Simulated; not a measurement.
# Fe2Nb2O8, PBE: a self-consistent calculation at fixed positions

Program: an electronic-structure code (development build), plane waves with its own PAW datasets. The cell is strained, with displaced atoms. It was generated, and needn't be a real material.

## Input

Lengths are in Å, energies in eV and positions fractional. Keys for the starting density, mixing and convergence are left out.

```yaml
crystal:
  lattice:
    - [0.048996, 3.718597, 0.005411]
    - [6.169135, -1.779341, 0.000825]
    - [1.99547, 0.016823, -6.24463]
  atoms:
    - { symbol: Fe, position: [0.163922, 0.388892, 0.211569] }
    - { symbol: Fe, position: [0.8054, 0.591137, 0.799365] }
    - { symbol: Nb, position: [0.088099, 0.204268, 0.767155] }
    - { symbol: Nb, position: [0.920842, 0.810563, 0.20613] }
    - { symbol: O, position: [0.256438, 0.525283, 0.844556] }
    - { symbol: O, position: [0.742584, 0.48214, 0.136532] }
    - { symbol: O, position: [0.34116, 0.746855, 0.179687] }
    - { symbol: O, position: [0.639409, 0.28781, 0.78923] }
    - { symbol: O, position: [0.07995, 0.123912, 0.13603] }
    - { symbol: O, position: [0.922979, 0.885931, 0.836489] }
    - { symbol: O, position: [0.154246, 0.281634, 0.477282] }
    - { symbol: O, position: [0.858828, 0.721932, 0.528232] }
kpoints:
  mp_grid: { grid: [5, 3, 3], shift: [0.5, 0.0, 0.5] }
magnetization:
  spin_polarized: false
scf:
  occupations: { method: fermi_dirac }
  lower_state_search: "off"
hamiltonian:
  pseudopotentials: { kind: paw }
  xc: pbe
basis:
  ecutwfc: 420
```

## Result

- Free energy: -22607.0244 eV per cell, -1883.9187 eV per atom (its zero depends on the PAW datasets)
- Energy extrapolated to zero smearing: -22606.8591 eV per cell
- Valence electrons: 106
- k-points at the start of the run: 23
- Spin: not polarised

Electrons near each atom are the smooth valence density's integral over a sphere (radii in Å: Fe 1.40, Nb 1.40, O 0.95). The spheres may overlap, only waves up to 11 Å⁻¹ are summed, and the values aren't ionic charges.

| Atom | Electrons |
|---|---|
| Fe 1 | 16.98 |
| Fe 2 | 17.19 |
| Nb 3 | 12.30 |
| Nb 4 | 12.31 |
| O 5 | 5.70 |
| O 6 | 5.69 |
| O 7 | 5.88 |
| O 8 | 5.85 |
| O 9 | 5.79 |
| O 10 | 5.74 |
| O 11 | 5.85 |
| O 12 | 5.69 |

Long-wave Fourier components of the smooth valence density, as its integral over the cell times exp(-iG·r), in electrons:

| h k l | d, Å | Re | Im |
|---|---|---|---|
| 0 0 1 | 6.246 | 18.0 | 1.66 |
| 0 1 0 | 5.899 | -22.5 | -1.55 |
| 0 1 1 | 5.138 | -1.46 | -0.40 |
| 0 1 -1 | 3.757 | -6.44 | 3.94 |
| 1 0 0 | 3.572 | 32.4 | -0.07 |
| 1 -1 0 | 3.520 | 24.4 | -0.84 |
| 1 0 1 | 3.228 | -15.4 | -1.09 |
| 1 -1 -1 | 3.197 | -15.0 | -3.12 |
| 0 1 2 | 3.190 | 10.5 | -0.45 |
| 0 0 2 | 3.123 | -35.6 | -3.28 |
| 0 2 1 | 3.049 | 32.9 | 2.20 |
| 1 0 -1 | 2.988 | 19.2 | 2.96 |
| 1 -1 1 | 2.951 | 13.7 | 0.59 |
| 0 2 0 | 2.950 | -11.1 | 3.43 |

This state isn't known to be the ground state.
